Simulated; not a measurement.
# CuK2Cr, r2SCAN: a self-consistent calculation at fixed positions

Program: an electronic-structure code (development build), plane waves with its own PAW datasets. The cell is a known structure type with other elements put in, then strained and with its atoms displaced. It was generated, and needn't be a real material.

## Input

Lengths are in Å, energies in eV and positions fractional. Keys for the starting density, mixing and convergence are left out.

```yaml
crystal:
  lattice:
    - [4.117284, -0.00538, -0.004488]
    - [-2.063301, 3.633438, -0.012689]
    - [-0.005497, -2.45355, 7.875688]
  atoms:
    - { symbol: Cu, position: [0.007151, 0.992012, 0.998316] }
    - { symbol: K, position: [0.104877, 0.199326, 0.32573] }
    - { symbol: K, position: [0.901263, 0.801719, 0.678437] }
    - { symbol: Cr, position: [0.503788, 0.003442, 0.499875] }
kpoints:
  mp_grid: { grid: [5, 5, 3], shift: [0.0, 0.5, 0.0] }
magnetization:
  spin_polarized: false
scf:
  occupations: { method: fermi_dirac }
  lower_state_search: "off"
hamiltonian:
  pseudopotentials: { kind: paw }
  xc: r2scan
basis:
  ecutwfc: 500
```

## Result

- Free energy: -13087.8372 eV per cell, -3271.9593 eV per atom (its zero depends on the PAW datasets)
- Energy extrapolated to zero smearing: -13087.7696 eV per cell
- Valence electrons: 51
- k-points at the start of the run: 38
- Spin: not polarised

Electrons near each atom are the smooth valence density's integral over a sphere (radii in Å: Cu 1.40, K 1.40, Cr 1.40). The spheres may overlap, only waves up to 11 Å⁻¹ are summed, and the values aren't ionic charges.

| Atom | Electrons |
|---|---|
| Cu 1 | 18.16 |
| K 2 | 8.07 |
| K 3 | 8.07 |
| Cr 4 | 13.06 |

Long-wave Fourier components of the smooth valence density, as its integral over the cell times exp(-iG·r), in electrons:

| h k l | d, Å | Re | Im |
|---|---|---|---|
| 0 0 1 | 7.865 | -2.01 | 0.28 |
| 0 0 2 | 3.933 | 19.9 | 0.55 |
| 0 1 -1 | 3.593 | 13.4 | 0.94 |
| 1 -1 0 | 3.544 | 14.5 | -1.61 |
| 1 0 0 | 3.534 | 14.3 | -0.63 |
| 0 1 0 | 3.462 | 29.2 | 0.54 |
| 1 -1 1 | 3.433 | 27.2 | -1.36 |
| 1 0 -1 | 3.429 | 27.5 | -1.12 |
| 0 1 -2 | 3.103 | 14.7 | -0.02 |
| 1 -1 -1 | 3.061 | 15.2 | -1.56 |
| 1 0 1 | 3.051 | 15.2 | -0.43 |
| 0 1 1 | 2.866 | -4.25 | 1.21 |
| 1 0 -2 | 2.859 | -3.95 | -0.78 |
| 1 -1 2 | 2.858 | -3.86 | -0.67 |

This state isn't known to be the ground state.
